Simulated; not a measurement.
# C4Rb2Cu2, a composed functional: a self-consistent calculation at fixed positions

Program: an electronic-structure code (development build), plane waves with its own PAW datasets. The cell is a slab in vacuum. It was generated, and needn't be a real material.

## Input

Lengths are in Å, energies in eV and positions fractional. Keys for the starting density, mixing and convergence are left out.

```yaml
crystal:
  lattice:
    - [4.855104, 0.0, 0.0]
    - [0.123591, 7.832747, 0.0]
    - [0.0, 0.0, 20.18961705]
  atoms:
    - { symbol: C, position: [0.503489, 0.498803, 0.57899152] }
    - { symbol: C, position: [0.129857, 0.002672, 0.42164155] }
    - { symbol: C, position: [0.500274, 0.489358, 0.51725756] }
    - { symbol: C, position: [0.874468, 0.994573, 0.42394707] }
    - { symbol: Rb, position: [0.005118, 0.252083, 0.55046164] }
    - { symbol: Rb, position: [0.995524, 0.75741, 0.55252824] }
    - { symbol: Cu, position: [0.506751, 0.994989, 0.42327368], spin: 1.0 }
    - { symbol: Cu, position: [0.487718, 0.499162, 0.42100848], spin: 1.0 }
kpoints:
  mp_grid: { grid: [4, 3, 1], shift: [0.0, 0.5, 0.0] }
magnetization:
  spin_polarized: true
scf:
  occupations: { method: cold, width: 0.1157 }
hamiltonian:
  pseudopotentials: { kind: paw }
  xc: { exchange: { pbe: 0.43, rpbe: 0.57 }, correlation: lyp }
efield:
  axis: 3
  dipole_correction: true
basis:
  ecutwfc: 420
```

## Result

- Free energy: -20801.6173 eV per cell, -2600.2022 eV per atom (its zero depends on the PAW datasets)
- Energy extrapolated to zero smearing: -20801.6173 eV per cell
- Valence electrons: 72
- k-points at the start of the run: 7
- Spin: collinear, with every site's spin moment under 0.01 μB

Electrons near each atom are the smooth valence density's integral over a sphere (radii in Å: C 1.06, Rb 1.40, Cu 1.40). The spheres may overlap, only waves up to 11 Å⁻¹ are summed, and the values aren't ionic charges.

| Atom | Electrons |
|---|---|
| C 1 | 4.13 |
| C 2 | 4.33 |
| C 3 | 4.25 |
| C 4 | 4.38 |
| Rb 5 | 7.43 |
| Rb 6 | 7.42 |
| Cu 7 | 19.07 |
| Cu 8 | 18.19 |

Long-wave Fourier components of the smooth valence density, as its integral over the cell times exp(-iG·r), in electrons:

| h k l | d, Å | Re | Im |
|---|---|---|---|
| 0 0 1 | 20.190 | -64.4 | -13.6 |
| 0 0 2 | 10.095 | 44.0 | 23.1 |
| 0 1 0 | 7.833 | 0.25 | 0.24 |
| 0 1 1 | 7.302 | 0.23 | -5.95 |
| 0 1 -1 | 7.302 | -0.17 | 5.64 |
| 0 0 3 | 6.730 | -16.8 | -25.8 |
| 0 1 2 | 6.188 | -1.15 | 9.79 |
| 0 1 -2 | 6.188 | -0.42 | -9.93 |
| 0 1 3 | 5.104 | 2.26 | -10.9 |
| 0 1 -3 | 5.104 | 1.33 | 11.6 |
| 0 0 4 | 5.047 | -9.87 | 21.0 |
| 1 0 0 | 4.854 | -23.2 | -0.57 |
| 1 0 1 | 4.720 | 19.6 | 15.9 |
| 1 0 -1 | 4.720 | 20.4 | -14.9 |

This state isn't known to be the ground state.
